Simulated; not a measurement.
# O8Fe4Mn2, r2SCAN: a self-consistent calculation at fixed positions

Program: an electronic-structure code (development build), plane waves with its own PAW datasets. The cell matches entry 1528316 of the Crystallography Open Database, at 0.974 times its volume per atom.

## Input

Lengths are in Å, energies in eV and positions fractional. Keys for the starting density, mixing and convergence are left out.

```yaml
crystal:
  lattice:
    - [0.0, 4.21261033, 4.21261033]
    - [4.21261033, 0.0, 4.21261033]
    - [4.21261033, 4.21261033, 0.0]
  atoms:
    - { symbol: O, position: [0.2639, 0.2639, 0.2639] }
    - { symbol: O, position: [0.2917, 0.7361, 0.7361] }
    - { symbol: O, position: [0.2639, 0.2639, 0.7083] }
    - { symbol: O, position: [0.7361, 0.2917, 0.7361] }
    - { symbol: O, position: [0.7083, 0.2639, 0.2639] }
    - { symbol: O, position: [0.7361, 0.7361, 0.7361] }
    - { symbol: O, position: [0.2639, 0.7083, 0.2639] }
    - { symbol: O, position: [0.7361, 0.7361, 0.2917] }
    - { symbol: Fe, position: [0.5, 0.5, 0.5] }
    - { symbol: Fe, position: [0.0, 0.5, 0.5] }
    - { symbol: Fe, position: [0.5, 0.5, 0.0] }
    - { symbol: Fe, position: [0.5, 0.0, 0.5] }
    - { symbol: Mn, position: [0.125, 0.125, 0.125] }
    - { symbol: Mn, position: [0.875, 0.875, 0.875] }
kpoints:
  mp_grid: { grid: [4, 4, 4], shift: [0.0, 0.0, 0.0] }
magnetization:
  spin_polarized: false
scf:
  occupations: { method: fermi_dirac }
  lower_state_search: "off"
hamiltonian:
  pseudopotentials: { kind: paw }
  xc: r2scan
basis:
  ecutwfc: 500
```

## Result

- Free energy: -30293.2182 eV per cell, -2163.8013 eV per atom (its zero depends on the PAW datasets)
- Energy extrapolated to zero smearing: -30292.9455 eV per cell
- Valence electrons: 142
- k-points at the start of the run: 8
- Spin: not polarised

Electrons near each atom are the smooth valence density's integral over a sphere (radii in Å: O 0.95, Fe 1.40, Mn 1.40). The spheres may overlap, only waves up to 11 Å⁻¹ are summed, and the values aren't ionic charges.

| Atom | Electrons |
|---|---|
| O 1 | 5.70 |
| O 2 | 5.70 |
| O 3 | 5.70 |
| O 4 | 5.70 |
| O 5 | 5.70 |
| O 6 | 5.70 |
| O 7 | 5.70 |
| O 8 | 5.70 |
| Fe 9 | 16.25 |
| Fe 10 | 16.25 |
| Fe 11 | 16.25 |
| Fe 12 | 16.25 |
| Mn 13 | 14.41 |
| Mn 14 | 14.41 |

Long-wave Fourier components of the smooth valence density, as its integral over the cell times exp(-iG·r), in electrons:

| h k l | d, Å | Re | Im |
|---|---|---|---|
| 0 0 1 | 4.864 | -15.3 | 0.00 |
| 0 1 0 | 4.864 | -15.3 | 0.00 |
| 1 0 0 | 4.864 | -15.3 | 0.00 |
| 1 1 1 | 4.864 | 15.3 | 0.00 |
| 0 1 -1 | 2.979 | 21.5 | 0.00 |
| 1 0 -1 | 2.979 | 21.5 | 0.00 |
| 1 1 2 | 2.979 | -21.5 | 0.00 |
| 1 2 1 | 2.979 | -21.5 | 0.00 |
| 1 -1 0 | 2.979 | 21.5 | 0.00 |
| 2 1 1 | 2.979 | -21.5 | 0.00 |
| 0 1 2 | 2.540 | -32.3 | 0.00 |
| 0 2 1 | 2.540 | -32.3 | 0.00 |
| 1 0 2 | 2.540 | -32.3 | 0.00 |
| 1 1 -1 | 2.540 | 32.3 | 0.00 |

This state isn't known to be the ground state.
